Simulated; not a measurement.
# Sn2F4, a composed functional: a self-consistent calculation at fixed positions

Program: an electronic-structure code (development build), plane waves with its own PAW datasets. The cell is a known structure type with other elements put in, at an estimated volume. It was generated, and needn't be a real material.

## Input

Lengths are in Å, energies in eV and positions fractional. Keys for the starting density, mixing and convergence are left out.

```yaml
crystal:
  lattice:
    - [5.469376, 0.0, 0.0]
    - [0.0, 5.469376, 0.0]
    - [0.0, 0.0, 3.715266]
  atoms:
    - { symbol: Sn, position: [0.0, 0.0, 0.0] }
    - { symbol: Sn, position: [0.5, 0.5, 0.5] }
    - { symbol: F, position: [0.3053, 0.3053, 0.0] }
    - { symbol: F, position: [0.1947, 0.8053, 0.5] }
    - { symbol: F, position: [0.6947, 0.6947, 0.0] }
    - { symbol: F, position: [0.8053, 0.1947, 0.5] }
kpoints:
  mp_grid: { grid: [4, 4, 5], shift: [0.5, 0.5, 0.0] }
magnetization:
  spin_polarized: false
scf:
  occupations: { method: fermi_dirac, width: 0.0404 }
  lower_state_search: "off"
hamiltonian:
  pseudopotentials: { kind: paw }
  xc: { exchange: r2scan, correlation: pbesol }
total_charge: 1
basis:
  ecutwfc: 500
```

## Result

- Free energy: -15346.5834 eV per cell, -2557.7639 eV per atom (its zero depends on the PAW datasets)
- Energy extrapolated to zero smearing: -15346.5775 eV per cell
- Valence electrons: 55
- k-points at the start of the run: 9
- Spin: not polarised

Electrons near each atom are the smooth valence density's integral over a sphere (radii in Å: Sn 1.40, F 0.96). The spheres may overlap, only waves up to 11 Å⁻¹ are summed, and the values aren't ionic charges.

| Atom | Electrons |
|---|---|
| Sn 1 | 11.69 |
| Sn 2 | 11.69 |
| F 3 | 6.67 |
| F 4 | 6.67 |
| F 5 | 6.67 |
| F 6 | 6.67 |

Long-wave Fourier components of the smooth valence density, as its integral over the cell times exp(-iG·r), in electrons:

| h k l | d, Å | Re | Im |
|---|---|---|---|
| 1 1 0 | 3.867 | 21.8 | 0.00 |
| 1 -1 0 | 3.867 | 21.8 | 0.00 |
| 0 1 1 | 3.073 | 8.80 | 0.00 |
| 0 1 -1 | 3.073 | 8.80 | 0.00 |
| 1 0 1 | 3.073 | 8.80 | 0.00 |
| 1 0 -1 | 3.073 | 8.80 | 0.00 |
| 0 2 0 | 2.735 | -0.96 | 0.00 |
| 2 0 0 | 2.735 | -0.96 | 0.00 |
| 1 1 1 | 2.679 | -18.2 | 0.00 |
| 1 1 -1 | 2.679 | -18.2 | 0.00 |
| 1 -1 1 | 2.679 | 18.2 | 0.00 |
| 1 -1 -1 | 2.679 | 18.2 | 0.00 |
| 1 2 0 | 2.446 | 11.6 | 0.00 |
| 1 -2 0 | 2.446 | -11.6 | 0.00 |

This state isn't known to be the ground state.
